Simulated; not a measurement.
# PbNiF5, a composed functional: a self-consistent calculation at fixed positions

Program: an electronic-structure code (development build), plane waves with its own PAW datasets. The cell is a crystal's, with a point defect. It was generated, and needn't be a real material.

## Input

Lengths are in Å, energies in eV and positions fractional. Keys for the starting density, mixing and convergence are left out.

```yaml
crystal:
  lattice:
    - [2.549511, 4.501453, 0.042]
    - [-2.579238, 4.518617, 0.009892]
    - [0.038668, -2.979851, 4.521357]
  atoms:
    - { symbol: Pb, position: [0.49514, 0.479709, 0.503725] }
    - { symbol: Ni, position: [0.982199, 0.030203, 0.015133] }
    - { symbol: F, position: [0.194438, 0.64808, 0.757134] }
    - { symbol: F, position: [0.602607, 0.906011, 0.76195] }
    - { symbol: F, position: [0.781517, 0.354431, 0.246402] }
    - { symbol: F, position: [0.102411, 0.750338, 0.25728] }
    - { symbol: F, position: [0.385208, 0.132581, 0.271118] }
kpoints:
  mp_grid: { grid: [4, 4, 4], shift: [0.0, 0.0, 0.0] }
magnetization:
  spin_polarized: false
scf:
  occupations: { method: fermi_dirac }
  lower_state_search: "off"
hamiltonian:
  pseudopotentials: { kind: paw }
  xc: { exchange: { slater: 0.24, b88: 0.76 }, correlation: lda }
basis:
  ecutwfc: 420
```

## Result

- Free energy: -21855.2256 eV per cell, -3122.1751 eV per atom (its zero depends on the PAW datasets)
- Energy extrapolated to zero smearing: -21855.1653 eV per cell
- Valence electrons: 67
- k-points at the start of the run: 36
- Spin: not polarised

Electrons near each atom are the smooth valence density's integral over a sphere (radii in Å: Pb 1.40, Ni 1.38, F 0.96). The spheres may overlap, only waves up to 11 Å⁻¹ are summed, and the values aren't ionic charges.

| Atom | Electrons |
|---|---|
| Pb 1 | 12.44 |
| Ni 2 | 18.11 |
| F 3 | 6.72 |
| F 4 | 6.67 |
| F 5 | 6.80 |
| F 6 | 6.73 |
| F 7 | 6.82 |

Long-wave Fourier components of the smooth valence density, as its integral over the cell times exp(-iG·r), in electrons:

| h k l | d, Å | Re | Im |
|---|---|---|---|
| 0 0 1 | 4.538 | 5.12 | -7.46 |
| 1 1 -1 | 4.266 | 10.7 | 2.87 |
| 1 0 0 | 4.247 | 4.12 | -2.41 |
| 0 1 0 | 4.241 | 7.18 | 1.16 |
| 1 1 0 | 3.780 | 22.3 | 6.58 |
| 0 1 -1 | 3.746 | 34.2 | -0.36 |
| 1 0 -1 | 3.694 | 22.8 | 8.58 |
| 1 0 1 | 2.724 | 20.0 | -2.79 |
| 1 1 -2 | 2.701 | 21.0 | -0.83 |
| 0 1 1 | 2.701 | 8.88 | -1.48 |
| 1 2 -1 | 2.601 | 8.73 | -3.74 |
| 2 1 -1 | 2.586 | 7.45 | 6.76 |
| 1 -1 0 | 2.564 | 4.20 | -2.02 |
| 1 1 1 | 2.343 | 3.02 | -6.18 |

This state isn't known to be the ground state.
